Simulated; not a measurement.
# Hg8I4O4, PBE: a self-consistent calculation at fixed positions

Program: an electronic-structure code (development build), plane waves with its own PAW datasets. The cell is strained, with displaced atoms. It was generated, and needn't be a real material.

## Input

Lengths are in Å, energies in eV and positions fractional. Keys for the starting density, mixing and convergence are left out.

```yaml
crystal:
  lattice:
    - [0.053434, 6.884068, -0.005338]
    - [8.664491, -3.374666, -0.047961]
    - [1.369429, 0.015341, -6.576811]
  atoms:
    - { symbol: Hg, position: [0.773859, 0.863062, 0.770525] }
    - { symbol: Hg, position: [0.89629, 0.139821, 0.712905] }
    - { symbol: Hg, position: [0.232825, 0.134491, 0.211907] }
    - { symbol: Hg, position: [0.097298, 0.866377, 0.265232] }
    - { symbol: Hg, position: [0.354333, 0.501587, 0.786385] }
    - { symbol: Hg, position: [0.85401, 0.511082, 0.703311] }
    - { symbol: Hg, position: [0.645165, 0.500184, 0.220511] }
    - { symbol: Hg, position: [0.129298, 0.466965, 0.315898] }
    - { symbol: I, position: [0.451716, 0.238131, 0.682116] }
    - { symbol: I, position: [0.211585, 0.75688, 0.821961] }
    - { symbol: I, position: [0.580448, 0.780027, 0.319336] }
    - { symbol: I, position: [0.796157, 0.224911, 0.175945] }
    - { symbol: O, position: [0.669327, 0.592335, 0.842481] }
    - { symbol: O, position: [0.074965, 0.409065, 0.65806] }
    - { symbol: O, position: [0.344337, 0.397406, 0.15761] }
    - { symbol: O, position: [0.92606, 0.59866, 0.342389] }
kpoints:
  mp_grid: { grid: [3, 2, 3], shift: [0.0, 0.0, 0.0] }
magnetization:
  spin_polarized: false
scf:
  occupations: { method: fermi_dirac }
  lower_state_search: "off"
hamiltonian:
  pseudopotentials: { kind: paw }
  xc: pbe
basis:
  ecutwfc: 420
```

## Result

- Free energy: -142821.0430 eV per cell, -8926.3152 eV per atom (its zero depends on the PAW datasets)
- Energy extrapolated to zero smearing: -142821.0399 eV per cell
- Valence electrons: 252
- k-points at the start of the run: 10
- Spin: not polarised

Electrons near each atom are the smooth valence density's integral over a sphere (radii in Å: Hg 1.40, I 1.40, O 0.95). The spheres may overlap, only waves up to 11 Å⁻¹ are summed, and the values aren't ionic charges.

| Atom | Electrons |
|---|---|
| Hg 1 | 18.63 |
| Hg 2 | 18.64 |
| Hg 3 | 18.74 |
| Hg 4 | 18.71 |
| Hg 5 | 18.68 |
| Hg 6 | 18.75 |
| Hg 7 | 18.71 |
| Hg 8 | 18.61 |
| I 9 | 15.09 |
| I 10 | 15.10 |
| I 11 | 15.08 |
| I 12 | 15.09 |
| O 13 | 5.63 |
| O 14 | 5.62 |
| O 15 | 5.60 |
| O 16 | 5.58 |

Long-wave Fourier components of the smooth valence density, as the integral over the cell of the density times exp(-iG·r), in electrons:

| h k l | d, Å | Re | Im |
|---|---|---|---|
| 0 1 0 | 8.498 | -37.0 | -2.72 |
| 0 0 1 | 6.569 | -3.54 | 0.66 |
| 1 0 0 | 6.413 | 19.2 | 4.47 |
| 1 -1 0 | 6.347 | 19.9 | 0.76 |
| 0 1 1 | 5.821 | 0.72 | -3.69 |
| 1 0 1 | 4.785 | -28.8 | -5.46 |
| 1 -1 -1 | 4.751 | 29.8 | 0.07 |
| 0 1 -1 | 4.739 | 8.58 | 5.61 |
| 1 0 -1 | 4.415 | 9.12 | -1.64 |
| 1 1 0 | 4.407 | 7.36 | 0.59 |
| 1 -1 1 | 4.399 | -12.2 | -7.33 |
| 1 -2 0 | 4.343 | 5.44 | -0.71 |
| 0 2 0 | 4.249 | 9.87 | 3.86 |
| 1 1 1 | 3.973 | -8.97 | 3.45 |

This state isn't known to be the ground state.
